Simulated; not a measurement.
# Eu3Ga8, a composed functional: a self-consistent calculation at fixed positions

Program: an electronic-structure code (development build), plane waves with its own PAW datasets. The cell is strained, with displaced atoms. It was generated, and needn't be a real material.

## Input

Lengths are in Å, energies in eV and positions fractional. Keys for the starting density, mixing and convergence are left out.

```yaml
crystal:
  lattice:
    - [0.035684, 4.417391, -0.036365]
    - [4.163932, 0.035733, -0.036717]
    - [2.207928, 2.33379, -13.065069]
  atoms:
    - { symbol: Eu, position: [0.990958, 0.977874, 0.997307] }
    - { symbol: Ga, position: [0.030724, 0.595895, 0.810034] }
    - { symbol: Ga, position: [0.893322, 0.460183, 0.192645] }
    - { symbol: Eu, position: [0.319601, 0.861387, 0.302798] }
    - { symbol: Eu, position: [0.683098, 0.155353, 0.684919] }
    - { symbol: Ga, position: [0.492617, 0.458251, 0.105268] }
    - { symbol: Ga, position: [0.578405, 0.563406, 0.906058] }
    - { symbol: Ga, position: [0.127784, 0.641561, 0.605679] }
    - { symbol: Ga, position: [0.768791, 0.268354, 0.403118] }
    - { symbol: Ga, position: [0.268496, 0.237986, 0.507785] }
    - { symbol: Ga, position: [0.765095, 0.738685, 0.502743] }
kpoints:
  mp_grid: { grid: [4, 5, 2], shift: [0.5, 0.5, 0.0] }
magnetization:
  spin_polarized: false
scf:
  occupations: { method: fermi_dirac }
  lower_state_search: "off"
hamiltonian:
  pseudopotentials: { kind: paw }
  xc: { exchange: b88, correlation: vwn5 }
basis:
  ecutwfc: 420
```

## Result

- Free energy: -57209.0201 eV per cell, -5200.8200 eV per atom (its zero depends on the PAW datasets)
- Energy extrapolated to zero smearing: -57208.4108 eV per cell
- Valence electrons: 155
- k-points at the start of the run: 20
- Spin: not polarised

Electrons near each atom are the smooth valence density's integral over a sphere (radii in Å: Eu 1.40, Ga 1.40). The spheres may overlap, only waves up to 11 Å⁻¹ are summed, and the values aren't ionic charges.

| Atom | Electrons |
|---|---|
| Eu 1 | 14.78 |
| Ga 2 | 12.23 |
| Ga 3 | 12.14 |
| Eu 4 | 14.74 |
| Eu 5 | 14.85 |
| Ga 6 | 12.20 |
| Ga 7 | 12.26 |
| Ga 8 | 12.45 |
| Ga 9 | 12.31 |
| Ga 10 | 12.32 |
| Ga 11 | 12.36 |

Long-wave Fourier components of the smooth valence density, as its integral over the cell times exp(-iG·r), in electrons:

| h k l | d, Å | Re | Im |
|---|---|---|---|
| 0 0 1 | 13.026 | -11.5 | 0.42 |
| 0 0 2 | 6.513 | 13.5 | -3.38 |
| 1 0 1 | 4.366 | -4.97 | 10.3 |
| 1 0 0 | 4.343 | 9.43 | 13.1 |
| 0 0 3 | 4.342 | -5.22 | 5.97 |
| 0 1 1 | 4.122 | -14.6 | 5.35 |
| 0 1 0 | 4.100 | -20.0 | 3.36 |
| 1 0 2 | 3.963 | -1.15 | 0.21 |
| 1 0 -1 | 3.911 | 3.94 | -4.88 |
| 0 1 2 | 3.779 | -0.90 | 5.13 |
| 0 1 -1 | 3.729 | -4.81 | 8.98 |
| 1 0 3 | 3.396 | 12.8 | 1.29 |
| 1 0 -2 | 3.342 | 3.34 | 3.37 |
| 0 1 3 | 3.280 | 14.4 | -5.42 |

This state isn't known to be the ground state.
